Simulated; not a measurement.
# Pd3Ca3SiPb2, r2SCAN: a self-consistent calculation at fixed positions

Program: an electronic-structure code (development build), plane waves with its own PAW datasets. The cell is a crystal's, with a point defect. It was generated, and needn't be a real material.

## Input

Lengths are in Å, energies in eV and positions fractional. Keys for the starting density, mixing and convergence are left out.

```yaml
crystal:
  lattice:
    - [7.608435, -0.035228, 0.042136]
    - [-3.834726, 6.533839, -0.082526]
    - [0.020856, -0.035126, 3.748531]
  atoms:
    - { symbol: Pd, position: [0.309157, 0.683382, 0.073731] }
    - { symbol: Pd, position: [0.649485, 0.356829, 0.049413] }
    - { symbol: Ca, position: [0.661008, 0.028907, 0.407658] }
    - { symbol: Ca, position: [0.404322, 0.398274, 0.474439] }
    - { symbol: Ca, position: [0.014152, 0.601406, 0.496832] }
    - { symbol: Si, position: [0.236848, 0.978184, 0.885419] }
    - { symbol: Pb, position: [0.708388, 0.747419, 0.099928] }
    - { symbol: Pb, position: [0.033629, 0.242241, 0.036152] }
    - { symbol: Pd, position: [0.970294, 0.980258, 0.428231] }
kpoints:
  mp_grid: { grid: [3, 3, 5], shift: [0.5, 0.0, 0.0] }
magnetization:
  spin_polarized: false
scf:
  occupations: { method: fermi_dirac }
  lower_state_search: "off"
hamiltonian:
  pseudopotentials: { kind: paw }
  xc: r2scan
basis:
  ecutwfc: 500
```

## Result

- Free energy: -50902.8981 eV per cell, -5655.8776 eV per atom (its zero depends on the PAW datasets)
- Energy extrapolated to zero smearing: -50902.8342 eV per cell
- Valence electrons: 116
- k-points at the start of the run: 23
- Spin: not polarised

Electrons near each atom are the smooth valence density's integral over a sphere (radii in Å: Pd 1.40, Ca 1.40, Si 1.40, Pb 1.40). The spheres may overlap, only waves up to 11 Å⁻¹ are summed, and the values aren't ionic charges.

| Atom | Electrons |
|---|---|
| Pd 1 | 17.40 |
| Pd 2 | 17.36 |
| Ca 3 | 8.78 |
| Ca 4 | 8.66 |
| Ca 5 | 8.62 |
| Si 6 | 3.05 |
| Pb 7 | 12.58 |
| Pb 8 | 12.44 |
| Pd 9 | 18.01 |

Long-wave Fourier components of the smooth valence density, as its integral over the cell times exp(-iG·r), in electrons:

| h k l | d, Å | Re | Im |
|---|---|---|---|
| 1 -1 0 | 6.596 | 10.6 | 9.86 |
| 1 0 0 | 6.544 | 6.28 | 8.67 |
| 0 1 0 | 6.515 | -2.52 | 3.02 |
| 2 -1 0 | 3.804 | 22.9 | 17.1 |
| 1 -2 0 | 3.787 | 23.8 | 15.9 |
| 1 1 0 | 3.757 | 24.9 | 7.85 |
| 0 0 1 | 3.748 | 11.9 | -27.3 |
| 2 -2 0 | 3.298 | 8.38 | 2.49 |
| 1 -1 1 | 3.285 | -4.41 | -0.59 |
| 0 1 -1 | 3.275 | -21.8 | 1.41 |
| 2 0 0 | 3.272 | 3.07 | -7.37 |
| 0 2 0 | 3.258 | -5.05 | 3.14 |
| 1 0 1 | 3.252 | -8.06 | 1.35 |
| 1 0 -1 | 3.252 | -20.6 | -0.42 |

This state isn't known to be the ground state.
